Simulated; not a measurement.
# Sn2Al2Sr3, a composed functional: a self-consistent calculation at fixed positions

Program: an electronic-structure code (development build), plane waves with its own PAW datasets. The cell is strained, with displaced atoms. It was generated, and needn't be a real material.

## Input

Lengths are in Å, energies in eV and positions fractional. Keys for the starting density, mixing and convergence are left out.

```yaml
crystal:
  lattice:
    - [0.0576, 0.024134, 4.790862]
    - [4.373741, 0.065168, 0.052019]
    - [2.302528, 9.904806, -2.321108]
  atoms:
    - { symbol: Sn, position: [0.334651, 0.598791, 0.689376] }
    - { symbol: Sn, position: [0.624065, 0.385297, 0.283034] }
    - { symbol: Al, position: [0.393885, 0.015705, 0.871639] }
    - { symbol: Al, position: [0.494643, 0.926905, 0.10385] }
    - { symbol: Sr, position: [0.990874, 0.504077, 0.993228] }
    - { symbol: Sr, position: [0.193628, 0.818859, 0.354748] }
    - { symbol: Sr, position: [0.760669, 0.221431, 0.595487] }
kpoints:
  mp_grid: { grid: [3, 3, 1], shift: [0, 0, 0] }
magnetization:
  spin_polarized: false
scf:
  occupations: { method: fermi_dirac }
hamiltonian:
  pseudopotentials: { kind: paw }
  xc:
    exchange: pbe
    correlation: pbe
    exx: { coeff: 0.422, omega: 0.186 }
basis:
  ecutwfc: 420
```

## Result

The hybrid ran on the mesh above. Its free energy and density were then corrected to a 4×4×2 mesh, by adding the change that a PBE run showed between the two meshes.

- Free energy: -23787.1614 eV per cell, -3398.1659 eV per atom (its zero depends on the PAW datasets)
- Valence electrons: 64
- k-points at the start of the run: 5
- Spin: not polarised

Electrons near each atom are the smooth valence density's integral over a sphere (radii in Å: Sn 1.40, Al 1.40, Sr 1.40). The spheres may overlap, only waves up to 11 Å⁻¹ are summed, and the values aren't ionic charges.

| Atom | Electrons |
|---|---|
| Sn 1 | 12.37 |
| Sn 2 | 12.44 |
| Al 3 | 2.09 |
| Al 4 | 2.17 |
| Sr 5 | 8.01 |
| Sr 6 | 8.06 |
| Sr 7 | 8.06 |

Long-wave Fourier components of the smooth valence density, as its integral over the cell times exp(-iG·r), in electrons:

| h k l | d, Å | Re | Im |
|---|---|---|---|
| 0 0 1 | 9.881 | -7.72 | -2.03 |
| 0 0 2 | 4.940 | -10.3 | -2.35 |
| 1 0 0 | 4.665 | -6.51 | -1.97 |
| 1 0 -1 | 4.645 | -1.45 | -1.31 |
| 0 1 1 | 4.295 | -6.09 | -0.36 |
| 0 1 0 | 4.242 | -16.4 | -0.67 |
| 1 0 1 | 3.891 | 13.6 | 1.24 |
| 1 0 -2 | 3.857 | 12.6 | 0.78 |
| 0 1 2 | 3.693 | 3.61 | 2.24 |
| 0 1 -1 | 3.594 | 1.93 | 2.67 |
| 0 0 3 | 3.294 | 23.7 | 7.01 |
| 1 1 0 | 3.268 | 20.7 | 2.35 |
| 1 -1 -1 | 3.191 | 19.9 | 0.66 |
| 1 1 1 | 3.129 | -21.4 | -4.53 |

This state isn't known to be the ground state.
